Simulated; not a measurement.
# Si2UCu2, PBE: a self-consistent calculation at fixed positions

Program: an electronic-structure code (development build), plane waves with its own PAW datasets. The cell matches entry 1534211 of the Crystallography Open Database, at 1.043 times its volume per atom.

## Input

Lengths are in Å, energies in eV and positions fractional. Keys for the starting density, mixing and convergence are left out.

```yaml
crystal:
  lattice:
    - [-2.01862982, 2.01862982, 5.03972917]
    - [2.01862982, -2.01862982, 5.03972917]
    - [2.01862982, 2.01862982, -5.03972917]
  atoms:
    - { symbol: Si, position: [0.382, 0.382, 0.0] }
    - { symbol: Si, position: [0.618, 0.618, 0.0] }
    - { symbol: U, position: [0.0, 0.0, 0.0] }
    - { symbol: Cu, position: [0.75, 0.25, 0.5] }
    - { symbol: Cu, position: [0.25, 0.75, 0.5] }
kpoints:
  mp_grid: { grid: [5, 5, 6], shift: [0.0, 0.0, 0.0] }
magnetization:
  spin_polarized: true
scf:
  occupations: { method: tetrahedron }
hamiltonian:
  pseudopotentials: { kind: paw }
  xc: pbe
basis:
  ecutwfc: 420
```

## Result

- Free energy: -28614.0196 eV per cell, -5722.8039 eV per atom (its zero depends on the PAW datasets)
- Valence electrons: 60
- k-points at the start of the run: 48
- Spin: collinear
- Total spin moment of the cell: about 2.4 μB

Electrons near each atom are the smooth valence density's integral over a sphere (radii in Å: Si 1.40, U 1.40, Cu 1.40). The spheres may overlap, only waves up to 11 Å⁻¹ are summed, and the values aren't ionic charges. The spin moments are the program's own, from other spheres that don't overlap.

| Atom | Electrons | Spin moment, μB |
|---|---|---|
| Si 1 | 3.63 | -0.02 |
| Si 2 | 3.63 | -0.02 |
| U 3 | 10.84 | 2.10 |
| Cu 4 | 18.72 | 0.00 |
| Cu 5 | 18.72 | 0.00 |

Long-wave Fourier components of the smooth valence density, as the integral over the cell of the density times exp(-iG·r), in electrons:

| h k l | d, Å | Re | Im |
|---|---|---|---|
| 1 1 -1 | 5.040 | -24.0 | 0.00 |
| 0 1 0 | 3.748 | 4.78 | 0.00 |
| 0 1 -1 | 3.748 | 4.78 | 0.00 |
| 1 0 0 | 3.748 | 4.78 | 0.00 |
| 1 0 -1 | 3.748 | 4.78 | 0.00 |
| 0 0 1 | 2.855 | -21.7 | 0.00 |
| 1 -1 0 | 2.855 | -21.7 | 0.00 |
| 1 2 -2 | 2.583 | 4.87 | 0.00 |
| 1 2 -1 | 2.583 | 4.87 | 0.00 |
| 2 1 -2 | 2.583 | 4.87 | 0.00 |
| 2 1 -1 | 2.583 | 4.87 | 0.00 |
| 2 2 -2 | 2.520 | 29.3 | 0.00 |
| 2 0 -1 | 2.484 | 30.2 | 0.00 |
| 0 2 -1 | 2.484 | 30.2 | 0.00 |

This state isn't known to be the ground state. An open f shell has many self-consistent states, and a run often ends in a higher one.
